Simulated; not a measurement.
# O4K2F2S2, Hartree-Fock: a self-consistent calculation at fixed positions

Program: an electronic-structure code (development build), plane waves with its own PAW datasets. The cell matches entry 1521393 of the Crystallography Open Database, at 0.995 times its volume per atom.

## Input

Lengths are in Å, energies in eV and positions fractional. Keys for the starting density, mixing and convergence are left out.

```yaml
crystal:
  lattice:
    - [6.949658, 0.0, 0.0]
    - [0.0, 5.652961, 0.0]
    - [-1.415995, 0.0, 4.428895]
  atoms:
    - { symbol: O, position: [0.6891, 0.0363, 0.3323] }
    - { symbol: O, position: [0.3109, 0.5363, 0.6677] }
    - { symbol: O, position: [0.3109, 0.9637, 0.6677] }
    - { symbol: O, position: [0.6891, 0.4637, 0.3323] }
    - { symbol: K, position: [0.2894, 0.25, 0.1517] }
    - { symbol: K, position: [0.7106, 0.75, 0.8483] }
    - { symbol: F, position: [0.8814, 0.25, 0.7818] }
    - { symbol: F, position: [0.1186, 0.75, 0.2182] }
    - { symbol: S, position: [0.8278, 0.25, 0.4245] }
    - { symbol: S, position: [0.1722, 0.75, 0.5755] }
kpoints:
  mp_grid: { grid: [2, 2, 3], shift: [0, 0, 0] }
magnetization:
  spin_polarized: false
scf:
  occupations: { method: fermi_dirac }
hamiltonian:
  pseudopotentials: { kind: paw }
  xc: hf
basis:
  ecutwfc: 420
```

## Result

The hybrid ran on the mesh above. Its free energy and density were then corrected to a 3×3×4 mesh, by adding the change that a PBE run showed between the two meshes.

- Free energy: -8657.6033 eV per cell, -865.7603 eV per atom (its zero depends on the PAW datasets)
- Valence electrons: 68
- k-points at the start of the run: 8
- Spin: not polarised

Electrons near each atom are the smooth valence density's integral over a sphere (radii in Å: O 0.95, K 1.40, F 0.96, S 1.32). The spheres may overlap, only waves up to 11 Å⁻¹ are summed, and the values aren't ionic charges.

| Atom | Electrons |
|---|---|
| O 1 | 5.95 |
| O 2 | 5.95 |
| O 3 | 5.95 |
| O 4 | 5.95 |
| K 5 | 7.81 |
| K 6 | 7.81 |
| F 7 | 6.93 |
| F 8 | 6.93 |
| S 9 | 7.89 |
| S 10 | 7.89 |

Long-wave Fourier components of the smooth valence density, as its integral over the cell times exp(-iG·r), in electrons:

| h k l | d, Å | Re | Im |
|---|---|---|---|
| 1 0 0 | 6.620 | 1.77 | 0.00 |
| 0 0 1 | 4.429 | -7.17 | 0.00 |
| 1 0 -1 | 4.343 | -0.94 | 0.00 |
| 1 1 0 | 4.299 | 6.41 | 0.00 |
| 1 -1 0 | 4.299 | -6.41 | 0.00 |
| 0 1 1 | 3.486 | -4.50 | 0.00 |
| 0 1 -1 | 3.486 | 4.50 | 0.00 |
| 1 1 -1 | 3.444 | -21.8 | 0.00 |
| 1 -1 -1 | 3.444 | 21.8 | 0.00 |
| 2 0 0 | 3.310 | -25.3 | 0.00 |
| 1 0 1 | 3.252 | 2.89 | 0.00 |
| 2 0 -1 | 3.151 | 19.8 | 0.00 |
| 2 1 0 | 2.856 | 15.8 | 0.00 |
| 2 -1 0 | 2.856 | -15.8 | 0.00 |

This state isn't known to be the ground state.
